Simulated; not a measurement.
# Cl2Mg, B3LYP: a self-consistent calculation at fixed positions

Program: an electronic-structure code (development build), plane waves with its own PAW datasets. The cell matches entry 8103685 of the Crystallography Open Database, at 1.004 times its volume per atom.

## Input

Lengths are in Å, energies in eV and positions fractional. Keys for the starting density, mixing and convergence are left out.

```yaml
crystal:
  lattice:
    - [3.646018, 0.0, 0.0]
    - [-1.823009, 3.157545, 0.0]
    - [0.0, 0.0, 5.935168]
  atoms:
    - { symbol: Cl, position: [0.3333, 0.6667, 0.23] }
    - { symbol: Cl, position: [0.6667, 0.3333, 0.77] }
    - { symbol: Mg, position: [0.0, 0.0, 0.0] }
kpoints:
  mp_grid: { grid: [4, 4, 2], shift: [0, 0, 0] }
magnetization:
  spin_polarized: false
scf:
  occupations: { method: fermi_dirac }
hamiltonian:
  pseudopotentials: { kind: paw }
  xc: b3lyp
basis:
  ecutwfc: 420
```

## Result

The hybrid ran on the mesh above. Its free energy and density were then corrected to a 6×6×3 mesh, by adding the change that a BLYP run showed between the two meshes.

- Free energy: -4103.1495 eV per cell, -1367.7165 eV per atom (its zero depends on the PAW datasets)
- Valence electrons: 24
- k-points at the start of the run: 14
- Spin: not polarised

Electrons near each atom are the smooth valence density's integral over a sphere (radii in Å: Cl 1.28, Mg 1.40). The spheres may overlap, only waves up to 11 Å⁻¹ are summed, and the values aren't ionic charges.

| Atom | Electrons |
|---|---|
| Cl 1 | 6.30 |
| Cl 2 | 6.30 |
| Mg 3 | 9.01 |

Long-wave Fourier components of the smooth valence density, as its integral over the cell times exp(-iG·r), in electrons:

| h k l | d, Å | Re | Im |
|---|---|---|---|
| 0 0 1 | 5.935 | 10.2 | 0.00 |
| 0 1 0 | 3.158 | 3.38 | 0.00 |
| 1 0 0 | 3.158 | 3.38 | 0.00 |
| 1 -1 0 | 3.158 | 3.37 | 0.00 |
| 0 0 2 | 2.968 | 0.36 | 0.00 |
| 0 1 1 | 2.788 | 11.9 | 0.00 |
| 0 1 -1 | 2.788 | 0.94 | 0.00 |
| 1 0 1 | 2.788 | 0.94 | 0.00 |
| 1 0 -1 | 2.788 | 11.9 | 0.00 |
| 1 -1 1 | 2.788 | 11.8 | 0.00 |
| 1 -1 -1 | 2.788 | 0.94 | 0.00 |
| 0 1 2 | 2.162 | 8.69 | 0.00 |
| 0 1 -2 | 2.162 | 6.86 | 0.00 |
| 1 0 2 | 2.162 | 6.86 | 0.00 |

This state isn't known to be the ground state.
